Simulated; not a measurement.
# Ga2Na2P4K4, r2SCAN: a self-consistent calculation at fixed positions

Program: an electronic-structure code (development build), plane waves with its own PAW datasets. The cell is a known structure type with other elements put in, at an estimated volume. It was generated, and needn't be a real material.

## Input

Lengths are in Å, energies in eV and positions fractional. Keys for the starting density, mixing and convergence are left out.

```yaml
crystal:
  lattice:
    - [0.0, 5.090491, 0.0]
    - [6.390408, -2.545246, 0.0]
    - [-0.064884, 2.545246, -10.55246]
  atoms:
    - { symbol: Ga, position: [0.5, 0.0, 0.0] }
    - { symbol: Na, position: [0.29713, 0.46063, 0.86637] }
    - { symbol: Na, position: [0.70287, 0.53937, 0.13363] }
    - { symbol: P, position: [0.46684, 0.30779, 0.37411] }
    - { symbol: P, position: [0.53316, 0.69221, 0.62589] }
    - { symbol: K, position: [0.01732, 0.8547, 0.82006] }
    - { symbol: K, position: [0.98268, 0.1453, 0.17994] }
    - { symbol: Ga, position: [0.5, 0.5, 0.5] }
    - { symbol: P, position: [0.33593, 0.76023, 0.08837] }
    - { symbol: P, position: [0.66407, 0.23977, 0.91163] }
    - { symbol: K, position: [0.17723, 0.7629, 0.40844] }
    - { symbol: K, position: [0.82277, 0.2371, 0.59156] }
kpoints:
  mp_grid: { grid: [4, 3, 2], shift: [0.5, 0.0, 0.0] }
magnetization:
  spin_polarized: false
scf:
  occupations: { method: fermi_dirac }
  lower_state_search: "off"
hamiltonian:
  pseudopotentials: { kind: paw }
  xc: r2scan
basis:
  ecutwfc: 500
```

## Result

- Free energy: -19763.8153 eV per cell, -1646.9846 eV per atom (its zero depends on the PAW datasets)
- Energy extrapolated to zero smearing: -19763.8153 eV per cell
- Valence electrons: 100
- k-points at the start of the run: 12
- Spin: not polarised

Electrons near each atom are the smooth valence density's integral over a sphere (radii in Å: Ga 1.40, Na 1.40, P 1.39, K 1.40). The spheres may overlap, only waves up to 11 Å⁻¹ are summed, and the values aren't ionic charges.

| Atom | Electrons |
|---|---|
| Ga 1 | 13.45 |
| Na 2 | 8.25 |
| Na 3 | 8.25 |
| P 4 | 5.15 |
| P 5 | 5.15 |
| K 6 | 7.83 |
| K 7 | 7.83 |
| Ga 8 | 13.46 |
| P 9 | 5.19 |
| P 10 | 5.19 |
| K 11 | 7.84 |
| K 12 | 7.84 |

Long-wave Fourier components of the smooth valence density, as the integral over the cell of the density times exp(-iG·r), in electrons:

| h k l | d, Å | Re | Im |
|---|---|---|---|
| 0 0 1 | 10.553 | 5.97 | 0.00 |
| 0 1 0 | 6.390 | -7.88 | 0.00 |
| 0 1 -1 | 5.481 | 18.5 | 0.00 |
| 0 1 1 | 5.451 | 16.9 | 0.00 |
| 0 0 2 | 5.276 | 21.0 | 0.00 |
| 1 0 0 | 4.617 | -17.5 | 0.00 |
| 1 -1 1 | 4.617 | -17.5 | 0.00 |
| 1 0 1 | 4.612 | 0.84 | 0.00 |
| 1 -1 0 | 4.612 | 0.84 | 0.00 |
| 0 1 -2 | 4.081 | 1.31 | 0.00 |
| 0 1 2 | 4.056 | -6.72 | 0.00 |
| 1 0 -1 | 3.929 | -2.71 | 0.00 |
| 1 -1 2 | 3.929 | -2.71 | 0.00 |
| 1 0 2 | 3.921 | -5.16 | 0.00 |

This state isn't known to be the ground state.
